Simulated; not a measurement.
# C2ClH5, a composed functional: a self-consistent calculation at fixed positions

Program: an electronic-structure code (development build), plane waves with its own PAW datasets. The system is an isolated atom, molecule or cluster in a periodic box.

## Input

Lengths are in Å, energies in eV and positions fractional. Keys for the starting density, mixing and convergence are left out.

```yaml
crystal:
  lattice:
    - [11.314402, 0.0, 0.0]
    - [0.0, 12.422252, 0.0]
    - [0.0, 0.0, 12.080842]
  atoms:
    - { symbol: C, position: [0.518492059, 0.536056426, 0.514704453], spin: 0.3333 }
    - { symbol: C, position: [0.489332822, 0.430579475, 0.479828103], spin: 0.3333 }
    - { symbol: Cl, position: [0.415511745, 0.628820556, 0.439618999], spin: 0.3333 }
    - { symbol: H, position: [0.50108549, 0.552903529, 0.605560429] }
    - { symbol: H, position: [0.600005502, 0.556794879, 0.491825379] }
    - { symbol: H, position: [0.553514886, 0.371179444, 0.522585943] }
    - { symbol: H, position: [0.399994498, 0.398213071, 0.507921869] }
    - { symbol: H, position: [0.492317705, 0.416103656, 0.394439571] }
kpoints:
  mp_grid: { grid: [1, 1, 1], shift: [0.0, 0.0, 0.0] }
magnetization:
  spin_polarized: true
scf:
  occupations: { method: gaussian, width: 0.1519 }
hamiltonian:
  pseudopotentials: { kind: paw }
  xc: { exchange: { rpw86: 0.27, slater: 0.73 }, correlation: lda }
basis:
  ecutwfc: 420
total_charge: -1
```

## Result

- Free energy: -1639.2720 eV per cell, -204.9090 eV per atom (its zero depends on the PAW datasets)
- Energy extrapolated to zero smearing: -1639.2291 eV per cell
- Valence electrons: 21
- k-points at the start of the run: 1
- Spin: collinear, with every site's spin moment under 0.01 μB

Electrons near each atom are the smooth valence density's integral over a sphere (radii in Å: C 1.06, Cl 1.28, H 0.66). The spheres may overlap, only waves up to 11 Å⁻¹ are summed, and the values aren't ionic charges.

| Atom | Electrons |
|---|---|
| C 1 | 4.62 |
| C 2 | 4.74 |
| Cl 3 | 6.25 |
| H 4 | 0.82 |
| H 5 | 1.00 |
| H 6 | 0.79 |
| H 7 | 0.81 |
| H 8 | 0.92 |

Long-wave Fourier components of the smooth valence density, as its integral over the cell times exp(-iG·r), in electrons:

| h k l | d, Å | Re | Im |
|---|---|---|---|
| 0 1 0 | 12.422 | -16.1 | 2.97 |
| 0 0 1 | 12.081 | -18.4 | -2.45 |
| 1 0 0 | 11.314 | -17.9 | -2.92 |
| 0 1 1 | 8.661 | 15.9 | -0.98 |
| 0 1 -1 | 8.661 | 13.6 | -4.26 |
| 1 1 0 | 8.365 | 16.3 | -0.48 |
| 1 -1 0 | 8.365 | 12.5 | 4.19 |
| 1 0 1 | 8.258 | 15.0 | 4.72 |
| 1 0 -1 | 8.258 | 17.6 | 0.54 |
| 1 1 1 | 6.877 | -14.8 | -1.79 |
| 1 1 -1 | 6.877 | -14.9 | 2.51 |
| 1 -1 1 | 6.877 | -9.81 | -4.17 |
| 1 -1 -1 | 6.877 | -13.3 | -3.03 |
| 0 2 0 | 6.211 | 7.07 | -3.43 |

This state isn't known to be the ground state.
